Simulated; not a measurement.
# Gd2O4Rb2, r2SCAN: a self-consistent calculation at fixed positions

Program: an electronic-structure code (development build), plane waves with its own PAW datasets. The cell matches entry 1534332 of the Crystallography Open Database, at 1.050 times its volume per atom.

## Input

Lengths are in Å, energies in eV and positions fractional. Keys for the starting density, mixing and convergence are left out.

```yaml
crystal:
  lattice:
    - [1.802831, 1.040866, 6.632744]
    - [-1.802832, 3.122598, 0.0]
    - [5.408495, -1.040866, -6.632744]
  symmetry: { detect: false, time_reversal: true }
  atoms:
    - { symbol: Gd, position: [0.0, 0.5, 0.5], spin: 7.0 }
    - { symbol: Gd, position: [0.5, 0.5, 0.0], spin: 7.0 }
    - { symbol: O, position: [0.44, 0.78, 0.78] }
    - { symbol: O, position: [0.94, 0.78, 0.28] }
    - { symbol: O, position: [0.06, 0.22, 0.72] }
    - { symbol: O, position: [0.56, 0.22, 0.22] }
    - { symbol: Rb, position: [0.0, 0.0, 0.0] }
    - { symbol: Rb, position: [0.5, 0.0, 0.5] }
kpoints:
  mp_grid: { grid: [4, 6, 3], shift: [0.5, 0.0, 0.0] }
magnetization:
  spin_polarized: true
  magnetic_field: -2.47
scf:
  occupations: { method: fermi_dirac }
  lower_state_search: standard
hamiltonian:
  pseudopotentials: { kind: paw }
  xc: r2scan
basis:
  ecutwfc: 500
```

## Result

- Free energy: -27535.0082 eV per cell, -3441.8760 eV per atom (its zero depends on the PAW datasets)
- Energy extrapolated to zero smearing: -27535.0082 eV per cell
- Valence electrons: 78
- k-points at the start of the run: 36
- Spin: collinear
- Total spin moment of the cell: about 0.0 μB

Electrons near each atom are the smooth valence density's integral over a sphere (radii in Å: Gd 1.40, O 0.95, Rb 1.40). The spheres may overlap, only waves up to 11 Å⁻¹ are summed, and the values aren't ionic charges. The spin moments are the program's own, from other spheres that don't overlap.

| Atom | Electrons | Spin moment, μB |
|---|---|---|
| Gd 1 | 15.80 | -6.86 |
| Gd 2 | 15.80 | 6.86 |
| O 3 | 5.69 | -0.01 |
| O 4 | 5.69 | 0.01 |
| O 5 | 5.69 | 0.01 |
| O 6 | 5.69 | -0.01 |
| Rb 7 | 7.48 | 0.00 |
| Rb 8 | 7.48 | 0.00 |

Long-wave Fourier components of the smooth valence density, as its integral over the cell times exp(-iG·r), in electrons:

| h k l | d, Å | Re | Im |
|---|---|---|---|
| 1 0 -1 | 6.633 | -29.1 | 0.00 |
| 2 0 -2 | 3.316 | 23.4 | 0.00 |
| 0 1 0 | 3.085 | -9.10 | 0.00 |
| 0 1 -2 | 3.085 | -9.10 | 0.00 |
| 1 0 1 | 3.085 | -9.10 | 0.00 |
| 1 1 -1 | 2.979 | 11.9 | 0.00 |
| 1 -1 1 | 2.979 | 11.9 | 0.00 |
| 0 0 2 | 2.979 | 11.9 | 0.00 |
| 1 -1 -1 | 2.645 | 37.9 | 0.00 |
| 1 1 -3 | 2.645 | 37.9 | 0.00 |
| 2 0 0 | 2.645 | 37.9 | 0.00 |
| 2 1 -2 | 2.457 | 1.37 | 0.00 |
| 2 -1 0 | 2.457 | 1.37 | 0.00 |
| 1 0 -3 | 2.457 | 1.37 | 0.00 |

This state isn't known to be the ground state.
